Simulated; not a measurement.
# Lu2Si2O7, a composed functional: a self-consistent calculation at fixed positions

Program: an electronic-structure code (development build), plane waves with its own PAW datasets. The cell is a slab in vacuum. It was generated, and needn't be a real material.

## Input

Lengths are in Å, energies in eV and positions fractional. Keys for the starting density, mixing and convergence are left out.

```yaml
crystal:
  lattice:
    - [5.419273, 0.0, 0.0]
    - [-1.444672, 5.166367, 0.0]
    - [0.0, 0.0, 13.270626]
  atoms:
    - { symbol: Lu, position: [0.418041, 0.845713, 0.292692] }
    - { symbol: Lu, position: [0.759856, 0.420872, 0.292253] }
    - { symbol: Si, position: [0.274278, 0.284062, 0.166393] }
    - { symbol: Si, position: [0.806137, 0.830873, 0.099585] }
    - { symbol: O, position: [0.043212, 0.057492, 0.131659] }
    - { symbol: O, position: [0.39777, 0.421852, 0.055969] }
    - { symbol: O, position: [0.667076, 0.714928, 0.209351] }
    - { symbol: O, position: [0.48608, 0.165205, 0.220622] }
    - { symbol: O, position: [0.958623, 0.646588, 0.031228] }
    - { symbol: O, position: [0.60438, 0.890179, 0.043431] }
    - { symbol: O, position: [0.18217, 0.471921, 0.217355] }
kpoints:
  mp_grid: { grid: [4, 4, 1], shift: [0.0, 0.0, 0.0] }
magnetization:
  spin_polarized: false
scf:
  occupations: { method: fermi_dirac, width: 0.1042 }
  lower_state_search: "off"
hamiltonian:
  pseudopotentials: { kind: paw }
  xc: { exchange: r2scan, correlation: pbe }
basis:
  ecutwfc: 500
```

## Result

- Free energy: -34739.4247 eV per cell, -3158.1295 eV per atom (its zero depends on the PAW datasets)
- Energy extrapolated to zero smearing: -34739.2542 eV per cell
- Valence electrons: 100
- k-points at the start of the run: 10
- Spin: not polarised

Electrons near each atom are the smooth valence density's integral over a sphere (radii in Å: Lu 1.40, Si 1.40, O 0.95). The spheres may overlap, only waves up to 11 Å⁻¹ are summed, and the values aren't ionic charges.

| Atom | Electrons |
|---|---|
| Lu 1 | 23.30 |
| Lu 2 | 23.06 |
| Si 3 | 8.53 |
| Si 4 | 8.03 |
| O 5 | 6.09 |
| O 6 | 5.55 |
| O 7 | 5.97 |
| O 8 | 6.09 |
| O 9 | 5.51 |
| O 10 | 5.84 |
| O 11 | 6.05 |

Long-wave Fourier components of the smooth valence density, as its integral over the cell times exp(-iG·r), in electrons:

| h k l | d, Å | Re | Im |
|---|---|---|---|
| 0 0 1 | 13.271 | 17.3 | -78.4 |
| 0 0 2 | 6.635 | -40.4 | -3.98 |
| 1 0 0 | 5.219 | -21.1 | 10.1 |
| 0 1 0 | 5.166 | -8.56 | 10.2 |
| 1 0 1 | 4.857 | 12.0 | 18.1 |
| 1 0 -1 | 4.857 | -3.68 | -21.5 |
| 0 1 1 | 4.814 | 6.43 | 9.85 |
| 0 1 -1 | 4.814 | -4.30 | -4.43 |
| 0 0 3 | 4.423 | 23.6 | 24.5 |
| 1 -1 0 | 4.295 | -16.1 | -4.06 |
| 1 0 2 | 4.102 | 10.5 | -13.1 |
| 1 0 -2 | 4.102 | 22.9 | 3.78 |
| 1 -1 1 | 4.087 | 10.9 | 22.5 |
| 1 -1 -1 | 4.087 | 19.8 | -14.1 |

This state isn't known to be the ground state.
